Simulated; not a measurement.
# PtSe, PBE0 with spin-orbit coupling: a self-consistent calculation at fixed positions

Program: an electronic-structure code (development build), plane waves with its own PAW datasets. The cell is a known structure type with other elements put in, at an estimated volume. It was generated, and needn't be a real material.

## Input

Lengths are in Å, energies in eV and positions fractional. Keys for the starting density, mixing and convergence are left out.

```yaml
crystal:
  lattice:
    - [0.0, 2.695927, 2.695927]
    - [2.695927, 0.0, 2.695927]
    - [2.695927, 2.695927, 0.0]
  atoms:
    - { symbol: Pt, position: [0.0, 0.0, 0.0] }
    - { symbol: Se, position: [0.25, 0.25, 0.25] }
kpoints:
  mp_grid: { grid: [4, 4, 4], shift: [0, 0, 0] }
magnetization:
  noncollinear: true
  spin_orbit: true
scf:
  occupations: { method: fermi_dirac, width: 0.0443 }
hamiltonian:
  pseudopotentials: { kind: paw_fr }
  xc: pbe0
basis:
  ecutwfc: 420
```

## Result

The hybrid ran on the mesh above. Its free energy and density were then corrected to a 6×6×6 mesh, by adding the change that a PBE run showed between the two meshes.

- Free energy: -18003.2070 eV per cell, -9001.6035 eV per atom (its zero depends on the PAW datasets)
- Valence electrons: 34
- k-points at the start of the run: 8
- Spin: spinor wavefunctions, with every site's spin moment under 0.01 μB

Electrons near each atom are the smooth valence density's integral over a sphere (radii in Å: Pt 1.40, Se 1.40). The spheres may overlap, only waves up to 11 Å⁻¹ are summed, and the values aren't ionic charges.

| Atom | Electrons |
|---|---|
| Pt 1 | 17.38 |
| Se 2 | 15.69 |

Long-wave Fourier components of the smooth valence density, as its integral over the cell times exp(-iG·r), in electrons:

| h k l | d, Å | Re | Im |
|---|---|---|---|
| 0 0 1 | 3.113 | 11.2 | -11.0 |
| 0 1 0 | 3.113 | 11.2 | -11.0 |
| 1 0 0 | 3.113 | 11.2 | -11.0 |
| 1 1 1 | 3.113 | 11.2 | 11.0 |
| 0 1 1 | 2.696 | -0.32 | 0.00 |
| 1 0 1 | 2.696 | -0.32 | 0.00 |
| 1 1 0 | 2.696 | -0.32 | 0.00 |
| 1 2 1 | 1.906 | 13.2 | 0.00 |
| 1 -1 0 | 1.906 | 13.2 | 0.00 |
| 2 1 1 | 1.906 | 13.2 | 0.00 |
| 0 1 -1 | 1.906 | 13.2 | 0.00 |
| 1 0 -1 | 1.906 | 13.2 | 0.00 |
| 1 1 2 | 1.906 | 13.2 | 0.00 |
| 0 2 1 | 1.626 | 4.09 | 6.17 |

A later search on this cell and these settings reached a state 15 meV per atom lower, so the state above isn't the ground state.
